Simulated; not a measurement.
# Ge4Rh4Lu4, LDA: a self-consistent calculation at fixed positions

Program: an electronic-structure code (development build), plane waves with its own PAW datasets. The cell is strained, with displaced atoms. It was generated, and needn't be a real material.

## Input

Lengths are in Å, energies in eV and positions fractional. Keys for the starting density, mixing and convergence are left out.

```yaml
crystal:
  lattice:
    - [6.821679, -0.047262, 0.012538]
    - [-0.029581, 4.259086, 0.004739]
    - [0.013947, 0.008422, 7.488961]
  atoms:
    - { symbol: Ge, position: [0.78401, 0.232082, 0.638682] }
    - { symbol: Ge, position: [0.699733, 0.769266, 0.121199] }
    - { symbol: Ge, position: [0.312813, 0.253978, 0.88262] }
    - { symbol: Ge, position: [0.196501, 0.777893, 0.38763] }
    - { symbol: Rh, position: [0.157111, 0.236688, 0.53636] }
    - { symbol: Rh, position: [0.356538, 0.754512, 0.030227] }
    - { symbol: Rh, position: [0.678719, 0.261518, 0.927292] }
    - { symbol: Rh, position: [0.84066, 0.733322, 0.456412] }
    - { symbol: Lu, position: [0.481673, 0.291004, 0.289748] }
    - { symbol: Lu, position: [0.98957, 0.777096, 0.784491] }
    - { symbol: Lu, position: [0.019942, 0.276893, 0.191906] }
    - { symbol: Lu, position: [0.496339, 0.736676, 0.709458] }
kpoints:
  mp_grid: { grid: [3, 4, 3], shift: [0.0, 0.0, 0.5] }
magnetization:
  spin_polarized: false
scf:
  occupations: { method: fermi_dirac }
  lower_state_search: "off"
hamiltonian:
  pseudopotentials: { kind: paw }
  xc: lda
basis:
  ecutwfc: 420
```

## Result

- Free energy: -99959.6353 eV per cell, -8329.9696 eV per atom (its zero depends on the PAW datasets)
- Energy extrapolated to zero smearing: -99959.5479 eV per cell
- Valence electrons: 224
- k-points at the start of the run: 19
- Spin: not polarised

Electrons near each atom are the smooth valence density's integral over a sphere (radii in Å: Ge 1.40, Rh 1.40, Lu 1.40). The spheres may overlap, only waves up to 11 Å⁻¹ are summed, and the values aren't ionic charges.

| Atom | Electrons |
|---|---|
| Ge 1 | 13.43 |
| Ge 2 | 13.21 |
| Ge 3 | 13.37 |
| Ge 4 | 13.41 |
| Rh 5 | 16.49 |
| Rh 6 | 16.55 |
| Rh 7 | 16.56 |
| Rh 8 | 16.41 |
| Lu 9 | 22.93 |
| Lu 10 | 23.04 |
| Lu 11 | 22.95 |
| Lu 12 | 23.07 |

Long-wave Fourier components of the smooth valence density, as the integral over the cell of the density times exp(-iG·r), in electrons:

| h k l | d, Å | Re | Im |
|---|---|---|---|
| 0 0 1 | 7.489 | 1.55 | 5.55 |
| 1 0 0 | 6.821 | -1.47 | -1.79 |
| 1 0 1 | 5.052 | -26.1 | 0.18 |
| 1 0 -1 | 5.034 | -8.77 | 3.40 |
| 0 1 0 | 4.259 | -3.35 | 0.48 |
| 0 0 2 | 3.744 | -22.9 | 1.40 |
| 0 1 1 | 3.706 | -29.3 | 5.09 |
| 0 1 -1 | 3.698 | 28.1 | -11.2 |
| 1 -1 0 | 3.635 | 11.8 | 0.12 |
| 1 1 0 | 3.590 | 2.34 | -1.99 |
| 2 0 0 | 3.411 | 19.3 | 4.18 |
| 1 0 2 | 3.288 | 19.2 | -7.87 |
| 1 0 -2 | 3.277 | -13.6 | 1.31 |
| 1 -1 1 | 3.270 | -10.6 | 2.71 |

This state isn't known to be the ground state.
